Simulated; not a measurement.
# Ta2Te6Mg2, a composed functional: a self-consistent calculation at fixed positions

Program: an electronic-structure code (development build), plane waves with its own PAW datasets. The cell is a known structure type with other elements put in, then strained and with its atoms displaced. It was generated, and needn't be a real material.

## Input

Lengths are in Å, energies in eV and positions fractional. Keys for the starting density, mixing and convergence are left out.

```yaml
crystal:
  lattice:
    - [7.731594, 0.062744, 0.030099]
    - [0.030707, 3.651858, 0.077468]
    - [-3.375996, 0.173474, 9.761049]
  atoms:
    - { symbol: Ta, position: [0.340585, 0.324693, 0.303686] }
    - { symbol: Ta, position: [0.676732, 0.848211, 0.701527] }
    - { symbol: Te, position: [0.938452, 0.350508, 0.197695] }
    - { symbol: Te, position: [0.058639, 0.87857, 0.816481] }
    - { symbol: Te, position: [0.479751, 0.858116, 0.143601] }
    - { symbol: Te, position: [0.503194, 0.40205, 0.855] }
    - { symbol: Te, position: [0.715368, 0.386464, 0.483462] }
    - { symbol: Te, position: [0.278873, 0.848947, 0.513089] }
    - { symbol: Mg, position: [0.114507, 0.873619, 0.080234] }
    - { symbol: Mg, position: [0.874183, 0.387041, 0.89929] }
kpoints:
  mp_grid: { grid: [2, 4, 1], shift: [0, 0, 0] }
magnetization:
  spin_polarized: false
scf:
  occupations: { method: fermi_dirac }
hamiltonian:
  pseudopotentials: { kind: paw }
  xc: { preset: r2scan0, exx: 0.362 }
basis:
  ecutwfc: 500
```

## Result

The hybrid ran on the mesh above. Its free energy and density were then corrected to a 3×5×2 mesh, by adding the change that an r2SCAN run showed between the two meshes.

- Free energy: -65698.6333 eV per cell, -6569.8633 eV per atom (its zero depends on the PAW datasets)
- Valence electrons: 142
- k-points at the start of the run: 6
- Spin: not polarised

Electrons near each atom are the smooth valence density's integral over a sphere (radii in Å: Ta 1.40, Te 1.40, Mg 1.40). The spheres may overlap, only waves up to 11 Å⁻¹ are summed, and the values aren't ionic charges.

| Atom | Electrons |
|---|---|
| Ta 1 | 10.80 |
| Ta 2 | 10.88 |
| Te 3 | 14.16 |
| Te 4 | 14.31 |
| Te 5 | 14.15 |
| Te 6 | 14.11 |
| Te 7 | 14.10 |
| Te 8 | 14.07 |
| Mg 9 | 9.26 |
| Mg 10 | 9.38 |

Long-wave Fourier components of the smooth valence density, as its integral over the cell times exp(-iG·r), in electrons:

| h k l | d, Å | Re | Im |
|---|---|---|---|
| 0 0 1 | 9.768 | 7.91 | 0.48 |
| 1 0 0 | 7.314 | -5.36 | -0.27 |
| 1 0 -1 | 7.052 | 26.9 | -2.07 |
| 1 0 1 | 5.114 | -1.40 | -0.10 |
| 0 0 2 | 4.884 | -8.17 | 3.62 |
| 1 0 -2 | 4.851 | -3.00 | -3.46 |
| 2 0 -1 | 3.860 | 22.8 | 2.26 |
| 2 0 0 | 3.657 | 10.3 | 2.81 |
| 0 1 0 | 3.649 | -2.04 | 2.51 |
| 1 0 2 | 3.564 | -4.47 | -1.38 |
| 2 0 -2 | 3.526 | -22.1 | -5.32 |
| 0 1 1 | 3.466 | -9.88 | 4.41 |
| 1 0 -3 | 3.413 | -1.07 | -2.47 |
| 0 1 -1 | 3.373 | 12.5 | -2.24 |

This state isn't known to be the ground state.
